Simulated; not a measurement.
# Dy4Br12, a composed functional: a self-consistent calculation at fixed positions

Program: an electronic-structure code (development build), plane waves with its own PAW datasets. The cell is a known structure type with other elements put in, then strained and with its atoms displaced. It was generated, and needn't be a real material.

## Input

Lengths are in Å, energies in eV and positions fractional. Keys for the starting density, mixing and convergence are left out.

```yaml
crystal:
  lattice:
    - [7.923499, 0.125213, -0.051556]
    - [0.135083, 8.918393, 0.122679]
    - [-0.035665, 0.078665, 5.756372]
  atoms:
    - { symbol: Dy, position: [0.364019, 0.248397, 0.062467] }
    - { symbol: Dy, position: [0.106249, 0.751255, 0.588998] }
    - { symbol: Dy, position: [0.880458, 0.304675, 0.42714] }
    - { symbol: Dy, position: [0.594709, 0.731422, 0.004022] }
    - { symbol: Br, position: [0.545624, 0.25107, 0.582964] }
    - { symbol: Br, position: [0.973609, 0.77234, 0.095171] }
    - { symbol: Br, position: [0.035296, 0.274392, 0.903004] }
    - { symbol: Br, position: [0.497118, 0.764567, 0.392789] }
    - { symbol: Br, position: [0.198786, 0.068845, 0.386756] }
    - { symbol: Br, position: [0.329225, 0.935399, 0.879209] }
    - { symbol: Br, position: [0.656771, 0.414707, 0.137636] }
    - { symbol: Br, position: [0.880657, 0.552945, 0.629303] }
    - { symbol: Br, position: [0.838176, 0.964986, 0.56585] }
    - { symbol: Br, position: [0.620308, 0.086296, 0.137136] }
    - { symbol: Br, position: [0.357169, 0.569046, 0.875004] }
    - { symbol: Br, position: [0.194487, 0.433659, 0.384969] }
kpoints:
  mp_grid: { grid: [3, 2, 3], shift: [0.0, 0.5, 0.0] }
magnetization:
  spin_polarized: false
scf:
  occupations: { method: fermi_dirac }
  lower_state_search: "off"
hamiltonian:
  pseudopotentials: { kind: paw }
  xc: { exchange: { b88: 0.73, rpw86: 0.27 }, correlation: pbe }
basis:
  ecutwfc: 420
```

## Result

- Free energy: -76201.4004 eV per cell, -4762.5875 eV per atom (its zero depends on the PAW datasets)
- Energy extrapolated to zero smearing: -76199.8548 eV per cell
- Valence electrons: 164
- k-points at the start of the run: 9
- Spin: not polarised

Electrons near each atom are the smooth valence density's integral over a sphere (radii in Å: Dy 1.40, Br 1.40). The spheres may overlap, only waves up to 11 Å⁻¹ are summed, and the values aren't ionic charges.

| Atom | Electrons |
|---|---|
| Dy 1 | 17.97 |
| Dy 2 | 17.83 |
| Dy 3 | 17.95 |
| Dy 4 | 18.03 |
| Br 5 | 6.11 |
| Br 6 | 6.10 |
| Br 7 | 6.14 |
| Br 8 | 6.23 |
| Br 9 | 6.12 |
| Br 10 | 6.15 |
| Br 11 | 6.28 |
| Br 12 | 6.31 |
| Br 13 | 6.09 |
| Br 14 | 6.21 |
| Br 15 | 6.25 |
| Br 16 | 6.18 |

Long-wave Fourier components of the smooth valence density, as its integral over the cell times exp(-iG·r), in electrons:

| h k l | d, Å | Re | Im |
|---|---|---|---|
| 0 1 0 | 8.913 | -7.35 | -2.20 |
| 1 0 0 | 7.920 | -2.25 | -4.20 |
| 1 1 0 | 6.014 | -4.18 | -4.90 |
| 1 -1 0 | 5.831 | -4.49 | -5.49 |
| 0 0 1 | 5.754 | 0.98 | -7.88 |
| 0 1 1 | 4.897 | -19.2 | 2.12 |
| 0 1 -1 | 4.774 | 22.2 | 2.22 |
| 1 0 -1 | 4.685 | -50.3 | -14.2 |
| 1 0 1 | 4.626 | -35.9 | 3.92 |
| 0 2 0 | 4.456 | -51.8 | 8.64 |
| 1 1 1 | 4.176 | -31.7 | 3.66 |
| 1 -1 -1 | 4.154 | 30.3 | 9.74 |
| 1 1 -1 | 4.140 | -17.9 | -11.2 |
| 1 -1 1 | 4.040 | 38.6 | -1.19 |

This state isn't known to be the ground state.
